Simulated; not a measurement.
# Si2Mo, PBE: a self-consistent calculation at fixed positions

Program: an electronic-structure code (development build), plane waves with its own PAW datasets. The cell is a known structure type with other elements put in, then strained and with its atoms displaced. It was generated, and needn't be a real material.

## Input

Lengths are in Å, energies in eV and positions fractional. Keys for the starting density, mixing and convergence are left out.

```yaml
crystal:
  lattice:
    - [1.787162, 3.093618, 0.006439]
    - [-1.767507, 3.08227, -0.008212]
    - [0.018399, -0.001286, 4.42812]
  atoms:
    - { symbol: Si, position: [0.35863, 0.363552, 0.475297] }
    - { symbol: Si, position: [0.719658, 0.584985, 0.448674] }
    - { symbol: Mo, position: [0.975554, 0.150497, 0.983624] }
kpoints:
  mp_grid: { grid: [6, 6, 4], shift: [0.0, 0.0, 0.5] }
magnetization:
  spin_polarized: false
scf:
  occupations: { method: fermi_dirac }
  lower_state_search: "off"
hamiltonian:
  pseudopotentials: { kind: paw }
  xc: pbe
basis:
  ecutwfc: 420
```

## Result

- Free energy: -6222.2116 eV per cell, -2074.0705 eV per atom (its zero depends on the PAW datasets)
- Energy extrapolated to zero smearing: -6222.1527 eV per cell
- Valence electrons: 22
- k-points at the start of the run: 72
- Spin: not polarised

Electrons near each atom are the smooth valence density's integral over a sphere (radii in Å: Si 1.40, Mo 1.40). The spheres may overlap, only waves up to 11 Å⁻¹ are summed, and the values aren't ionic charges.

| Atom | Electrons |
|---|---|
| Si 1 | 4.33 |
| Si 2 | 4.50 |
| Mo 3 | 12.40 |

Long-wave Fourier components of the smooth valence density, as its integral over the cell times exp(-iG·r), in electrons:

| h k l | d, Å | Re | Im |
|---|---|---|---|
| 0 0 1 | 4.428 | 5.96 | -0.03 |
| 1 0 0 | 3.089 | 6.84 | 1.53 |
| 1 1 0 | 3.088 | 4.98 | -5.67 |
| 0 1 0 | 3.072 | 2.65 | -6.77 |
| 1 0 1 | 2.542 | 6.75 | 1.58 |
| 1 1 -1 | 2.534 | 4.26 | -5.00 |
| 0 1 -1 | 2.533 | 4.09 | -5.54 |
| 1 1 1 | 2.532 | 4.95 | -4.00 |
| 1 0 -1 | 2.525 | 6.61 | 0.15 |
| 0 1 1 | 2.515 | 5.04 | -4.22 |
| 0 0 2 | 2.214 | 5.55 | 1.31 |
| 1 0 2 | 1.806 | 3.39 | 1.19 |
| 0 1 -2 | 1.803 | 1.51 | -3.17 |
| 1 1 -2 | 1.800 | 2.06 | -2.97 |

This state isn't known to be the ground state.
